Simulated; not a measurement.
# Cu2O6Mo2, HSE06: a self-consistent calculation at fixed positions

Program: an electronic-structure code (development build), plane waves with its own PAW datasets. The cell is a known structure type with other elements put in, at an estimated volume. It was generated, and needn't be a real material.

## Input

Lengths are in Å, energies in eV and positions fractional. Keys for the starting density, mixing and convergence are left out.

```yaml
crystal:
  lattice:
    - [2.560196, 4.434387, 0.0]
    - [-2.560196, 4.434387, 0.0]
    - [0.0, -2.956258, 4.840791]
  atoms:
    - { symbol: Cu, position: [0.14183, 0.14183, 0.42549] }
    - { symbol: Cu, position: [0.85817, 0.85817, 0.57451] }
    - { symbol: O, position: [0.44695, 0.71405, 0.2295] }
    - { symbol: O, position: [0.0685, 0.44695, 0.2295] }
    - { symbol: O, position: [0.71405, 0.0685, 0.2295] }
    - { symbol: O, position: [0.55305, 0.28595, 0.7705] }
    - { symbol: O, position: [0.9315, 0.55305, 0.7705] }
    - { symbol: O, position: [0.28595, 0.9315, 0.7705] }
    - { symbol: Mo, position: [0.35471, 0.35471, 0.06413] }
    - { symbol: Mo, position: [0.64529, 0.64529, 0.93587] }
kpoints:
  mp_grid: { grid: [3, 3, 2], shift: [0, 0, 0] }
magnetization:
  spin_polarized: false
scf:
  occupations: { method: gaussian, width: 0.0132 }
hamiltonian:
  pseudopotentials: { kind: paw }
  xc: hse06
basis:
  ecutwfc: 420
```

## Result

The hybrid ran on the mesh above. Its free energy and density were then corrected to a 4×4×4 mesh, by adding the change that a PBE run showed between the two meshes.

- Free energy: -26564.4847 eV per cell, -2656.4485 eV per atom (its zero depends on the PAW datasets)
- Valence electrons: 102
- k-points at the start of the run: 10
- Spin: not polarised

Electrons near each atom are the smooth valence density's integral over a sphere (radii in Å: Cu 1.40, O 0.95, Mo 1.40). The spheres may overlap, only waves up to 11 Å⁻¹ are summed, and the values aren't ionic charges.

| Atom | Electrons |
|---|---|
| Cu 1 | 18.46 |
| Cu 2 | 18.46 |
| O 3 | 5.79 |
| O 4 | 5.79 |
| O 5 | 5.80 |
| O 6 | 5.79 |
| O 7 | 5.79 |
| O 8 | 5.80 |
| Mo 9 | 13.64 |
| Mo 10 | 13.64 |

Long-wave Fourier components of the smooth valence density, as its integral over the cell times exp(-iG·r), in electrons:

| h k l | d, Å | Re | Im |
|---|---|---|---|
| 0 0 1 | 4.841 | -6.61 | 0.00 |
| 1 1 -1 | 4.241 | 5.86 | 0.00 |
| 0 1 0 | 4.241 | 5.86 | 0.00 |
| 1 0 0 | 4.241 | 5.88 | 0.00 |
| 0 1 -1 | 3.784 | -13.9 | 0.00 |
| 1 0 -1 | 3.784 | -13.9 | 0.00 |
| 1 1 0 | 3.784 | -13.9 | 0.00 |
| 1 1 -2 | 2.809 | -36.5 | 0.00 |
| 0 1 1 | 2.809 | -36.5 | 0.00 |
| 1 0 1 | 2.809 | -36.5 | 0.00 |
| 1 2 -1 | 2.560 | 28.4 | 0.00 |
| 1 -1 0 | 2.560 | 28.3 | 0.00 |
| 2 1 -1 | 2.560 | 28.4 | 0.00 |
| 0 1 -2 | 2.430 | -3.44 | 0.00 |

This state isn't known to be the ground state.
